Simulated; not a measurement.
# PrAu2, PBE: a self-consistent calculation at fixed positions

Program: an electronic-structure code (development build), plane waves with its own PAW datasets. The cell is a known structure type with other elements put in, then strained and with its atoms displaced. It was generated, and needn't be a real material.

## Input

Lengths are in Å, energies in eV and positions fractional. Keys for the starting density, mixing and convergence are left out.

```yaml
crystal:
  lattice:
    - [-0.000416, 3.098013, 3.098875]
    - [3.100146, 0.00104, 3.097419]
    - [3.102207, 3.098617, -0.00102]
  atoms:
    - { symbol: Pr, position: [0.991039, 0.008712, 0.007777] }
    - { symbol: Au, position: [0.261381, 0.264476, 0.243391] }
    - { symbol: Au, position: [0.732251, 0.750547, 0.746282] }
kpoints:
  mp_grid: { grid: [5, 5, 5], shift: [0.0, 0.0, 0.0] }
magnetization:
  spin_polarized: false
scf:
  occupations: { method: gaussian, width: 0.0182 }
  lower_state_search: "off"
hamiltonian:
  pseudopotentials: { kind: paw }
  xc: pbe
basis:
  ecutwfc: 420
```

## Result

- Free energy: -33231.4230 eV per cell, -11077.1410 eV per atom (its zero depends on the PAW datasets)
- Energy extrapolated to zero smearing: -33231.4226 eV per cell
- Valence electrons: 51
- k-points at the start of the run: 63
- Spin: not polarised

Electrons near each atom are the smooth valence density's integral over a sphere (radii in Å: Pr 1.40, Au 1.40). The spheres may overlap, only waves up to 11 Å⁻¹ are summed, and the values aren't ionic charges.

| Atom | Electrons |
|---|---|
| Pr 1 | 11.01 |
| Au 2 | 18.18 |
| Au 3 | 18.18 |

Long-wave Fourier components of the smooth valence density, as its integral over the cell times exp(-iG·r), in electrons:

| h k l | d, Å | Re | Im |
|---|---|---|---|
| 0 0 1 | 3.580 | 7.22 | -0.33 |
| 1 0 0 | 3.579 | 4.53 | 0.34 |
| 1 1 1 | 3.579 | 10.3 | -0.31 |
| 0 1 0 | 3.577 | 5.81 | -0.33 |
| 0 1 1 | 3.101 | -18.2 | -0.27 |
| 1 1 0 | 3.099 | -17.9 | 0.66 |
| 1 0 1 | 3.098 | -18.0 | -1.22 |
| 1 0 -1 | 2.193 | 19.2 | 0.12 |
| 1 1 2 | 2.192 | 19.2 | 0.31 |
| 1 2 1 | 2.191 | 19.1 | -0.99 |
| 1 -1 0 | 2.191 | 19.2 | 1.43 |
| 2 1 1 | 2.191 | 18.9 | 0.43 |
| 0 1 -1 | 2.191 | 19.2 | -1.31 |
| 0 1 2 | 1.871 | 2.09 | -0.28 |

This state isn't known to be the ground state.
